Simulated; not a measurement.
# Ni8Tm2B2, RPBE: a self-consistent calculation at fixed positions

Program: an electronic-structure code (development build), plane waves with its own PAW datasets. The cell is disordered. It was generated, and needn't be a real material.

## Input

Lengths are in Å, energies in eV and positions fractional. Keys for the starting density, mixing and convergence are left out.

```yaml
crystal:
  lattice:
    - [4.780767, 0.001709, 0.231127]
    - [0.366204, 6.896303, -0.000738]
    - [0.057103, 0.544812, 4.980272]
  atoms:
    - { symbol: Ni, position: [0.851681, 0.039102, 0.006139] }
    - { symbol: Ni, position: [0.923174, 0.813843, 0.694396] }
    - { symbol: Tm, position: [0.417036, 0.774131, 0.315628] }
    - { symbol: Ni, position: [0.805599, 0.520604, 0.555311] }
    - { symbol: Ni, position: [0.602418, 0.11621, 0.624933] }
    - { symbol: Ni, position: [0.860966, 0.327092, 0.203981] }
    - { symbol: Ni, position: [0.385251, 0.340257, 0.319465] }
    - { symbol: Ni, position: [0.936099, 0.663885, 0.130521] }
    - { symbol: Ni, position: [0.083632, 0.145519, 0.596213] }
    - { symbol: B, position: [0.320087, 0.903368, 0.754807] }
    - { symbol: B, position: [0.202982, 0.102406, 0.196288] }
    - { symbol: Tm, position: [0.294021, 0.469949, 0.805563] }
kpoints:
  mp_grid: { grid: [4, 3, 4], shift: [0.0, 0.0, 0.0] }
magnetization:
  spin_polarized: false
scf:
  occupations: { method: tetrahedron }
  lower_state_search: "off"
hamiltonian:
  pseudopotentials: { kind: paw }
  xc: rpbe
basis:
  ecutwfc: 420
```

## Result

- Free energy: -72915.1771 eV per cell, -6076.2648 eV per atom (its zero depends on the PAW datasets)
- Valence electrons: 196
- k-points at the start of the run: 26
- Spin: not polarised

Electrons near each atom are the smooth valence density's integral over a sphere (radii in Å: Ni 1.38, Tm 1.40, B 1.15). The spheres may overlap, only waves up to 11 Å⁻¹ are summed, and the values aren't ionic charges.

| Atom | Electrons |
|---|---|
| Ni 1 | 17.80 |
| Ni 2 | 17.87 |
| Tm 3 | 21.05 |
| Ni 4 | 17.75 |
| Ni 5 | 17.87 |
| Ni 6 | 17.86 |
| Ni 7 | 17.96 |
| Ni 8 | 17.73 |
| Ni 9 | 18.09 |
| B 10 | 2.63 |
| B 11 | 2.66 |
| Tm 12 | 21.06 |

Long-wave Fourier components of the smooth valence density, as its integral over the cell times exp(-iG·r), in electrons:

| h k l | d, Å | Re | Im |
|---|---|---|---|
| 0 1 0 | 6.857 | -9.80 | -9.07 |
| 0 0 1 | 4.973 | -20.8 | -0.71 |
| 1 0 0 | 4.773 | 20.8 | 12.4 |
| 0 1 1 | 4.246 | 3.23 | 22.8 |
| 1 1 0 | 4.007 | 1.42 | 18.5 |
| 0 1 -1 | 3.837 | -1.73 | -5.45 |
| 1 -1 0 | 3.833 | 7.43 | 5.92 |
| 1 0 1 | 3.540 | 19.7 | 16.3 |
| 0 2 0 | 3.429 | -5.87 | -4.98 |
| 1 0 -1 | 3.354 | 16.9 | -6.68 |
| 1 1 1 | 3.298 | -23.3 | 22.3 |
| 1 -1 -1 | 3.060 | 1.30 | -4.57 |
| 1 -1 1 | 3.013 | -1.90 | 39.5 |
| 0 2 1 | 2.974 | 29.9 | 42.3 |

This state isn't known to be the ground state.
